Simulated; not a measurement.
# O6Cr2, r2SCAN +U: a self-consistent calculation at fixed positions

Program: an electronic-structure code (development build), plane waves with its own PAW datasets. The cell is strained, with displaced atoms. It was generated, and needn't be a real material.

## Input

Lengths are in Å, energies in eV and positions fractional. Keys for the starting density, mixing and convergence are left out.

```yaml
crystal:
  lattice:
    - [2.3986782, 4.35073603, -0.01310397]
    - [2.4183007, -4.36171793, 0.00760903]
    - [0.00658957, 0.01390145, -5.71502048]
  atoms:
    - { symbol: O, position: [0.14877587, 0.46788486, 0.73985719] }
    - { symbol: O, position: [0.44510219, 0.15151008, 0.24493783] }
    - { symbol: Cr, position: [0.90197849, 0.10078393, 0.74841387] }
    - { symbol: Cr, position: [0.09238002, 0.89462872, 0.25735695] }
    - { symbol: O, position: [0.88948461, 0.87494639, 0.99851154] }
    - { symbol: O, position: [0.88122596, 0.88204374, 0.511166] }
    - { symbol: O, position: [0.62491011, 0.18781461, 0.73807164] }
    - { symbol: O, position: [0.21473349, 0.65343539, 0.25586591] }
kpoints:
  mp_grid: { grid: [4, 4, 3], shift: [0.5, 0.5, 0.5] }
magnetization:
  spin_polarized: true
  magnetic_field: 90.05
scf:
  occupations: { method: fermi_dirac }
hamiltonian:
  pseudopotentials: { kind: paw }
  xc: r2scan
  hubbard:
    projectors: all-electron-ortho-atomic
    sites: [{ species: Cr, l: d, u_eff: 6.25 }]
basis:
  ecutwfc: 500
```

## Result

- Free energy: -10157.2808 eV per cell, -1269.6601 eV per atom (its zero depends on the PAW datasets)
- Energy extrapolated to zero smearing: -10157.2748 eV per cell
- Valence electrons: 64
- k-points at the start of the run: 24
- Spin: collinear
- Total spin moment of the cell: about 0.0 μB

Electrons near each atom are the smooth valence density's integral over a sphere (radii in Å: O 0.95, Cr 1.40). The spheres may overlap, only waves up to 11 Å⁻¹ are summed, and the values aren't ionic charges. The spin moments are the program's own, from other spheres that don't overlap.

| Atom | Electrons | Spin moment, μB |
|---|---|---|
| O 1 | 5.67 | -0.44 |
| O 2 | 5.76 | -0.34 |
| Cr 3 | 16.27 | 1.03 |
| Cr 4 | 16.56 | 0.83 |
| O 5 | 5.74 | -0.18 |
| O 6 | 5.81 | -0.16 |
| O 7 | 5.56 | -0.58 |
| O 8 | 5.62 | -0.49 |

Long-wave Fourier components of the smooth valence density, as the integral over the cell of the density times exp(-iG·r), in electrons:

| h k l | d, Å | Re | Im |
|---|---|---|---|
| 0 0 1 | 5.715 | -1.44 | 0.46 |
| 1 -1 0 | 4.356 | 4.25 | -0.76 |
| 0 1 0 | 4.224 | 21.7 | 1.72 |
| 1 0 0 | 4.207 | 21.3 | -0.10 |
| 1 -1 1 | 3.473 | -23.6 | -0.86 |
| 1 -1 -1 | 3.456 | 24.4 | -0.15 |
| 0 1 -1 | 3.397 | -17.1 | 2.54 |
| 0 1 1 | 3.396 | 16.6 | -2.39 |
| 1 0 1 | 3.395 | -17.4 | 3.13 |
| 1 0 -1 | 3.381 | 16.6 | -2.88 |
| 0 0 2 | 2.857 | -26.0 | -1.06 |
| 1 -2 0 | 2.492 | 6.60 | -13.8 |
| 2 -1 0 | 2.482 | 7.17 | 14.1 |
| 1 1 0 | 2.409 | 14.3 | 18.5 |

This state isn't known to be the ground state.
